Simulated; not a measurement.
# Mo2Sb4, r2SCAN: a self-consistent calculation at fixed positions

Program: an electronic-structure code (development build), plane waves with its own PAW datasets. The cell is a known structure type with other elements put in, at an estimated volume. It was generated, and needn't be a real material.

## Input

Lengths are in Å, energies in eV and positions fractional. Keys for the starting density, mixing and convergence are left out.

```yaml
crystal:
  lattice:
    - [6.098767, 0.0, 0.0]
    - [0.0, 6.955073, 0.0]
    - [0.0, 0.0, 3.310181]
  atoms:
    - { symbol: Mo, position: [0.0, 0.0, 0.0] }
    - { symbol: Mo, position: [0.5, 0.5, 0.5] }
    - { symbol: Sb, position: [0.1764, 0.3638, 0.0] }
    - { symbol: Sb, position: [0.8236, 0.6362, 0.0] }
    - { symbol: Sb, position: [0.6764, 0.1362, 0.5] }
    - { symbol: Sb, position: [0.3236, 0.8638, 0.5] }
kpoints:
  mp_grid: { grid: [3, 3, 5], shift: [0.0, 0.0, 0.0] }
magnetization:
  spin_polarized: false
scf:
  occupations: { method: fermi_dirac }
  lower_state_search: "off"
hamiltonian:
  pseudopotentials: { kind: paw }
  xc: r2scan
basis:
  ecutwfc: 500
```

## Result

- Free energy: -35930.4519 eV per cell, -5988.4087 eV per atom (its zero depends on the PAW datasets)
- Energy extrapolated to zero smearing: -35930.3700 eV per cell
- Valence electrons: 88
- k-points at the start of the run: 12
- Spin: not polarised

Electrons near each atom are the smooth valence density's integral over a sphere (radii in Å: Mo 1.40, Sb 1.40). The spheres may overlap, only waves up to 11 Å⁻¹ are summed, and the values aren't ionic charges.

| Atom | Electrons |
|---|---|
| Mo 1 | 12.62 |
| Mo 2 | 12.62 |
| Sb 3 | 13.22 |
| Sb 4 | 13.22 |
| Sb 5 | 13.22 |
| Sb 6 | 13.22 |

Long-wave Fourier components of the smooth valence density, as its integral over the cell times exp(-iG·r), in electrons:

| h k l | d, Å | Re | Im |
|---|---|---|---|
| 1 1 0 | 4.585 | 7.76 | 0.00 |
| 1 -1 0 | 4.585 | 7.76 | 0.00 |
| 0 2 0 | 3.478 | 12.1 | 0.00 |
| 2 0 0 | 3.049 | -6.18 | 0.00 |
| 1 2 0 | 3.021 | 31.7 | 0.00 |
| 1 -2 0 | 3.021 | -31.7 | 0.00 |
| 0 1 1 | 2.989 | -7.82 | 0.00 |
| 0 1 -1 | 2.989 | -7.82 | 0.00 |
| 1 0 1 | 2.909 | 30.4 | 0.00 |
| 1 0 -1 | 2.909 | 30.4 | 0.00 |
| 2 1 0 | 2.793 | -20.0 | 0.00 |
| 2 -1 0 | 2.793 | 20.0 | 0.00 |
| 1 1 1 | 2.684 | -21.6 | 0.00 |
| 1 1 -1 | 2.684 | -21.6 | 0.00 |

This state isn't known to be the ground state.
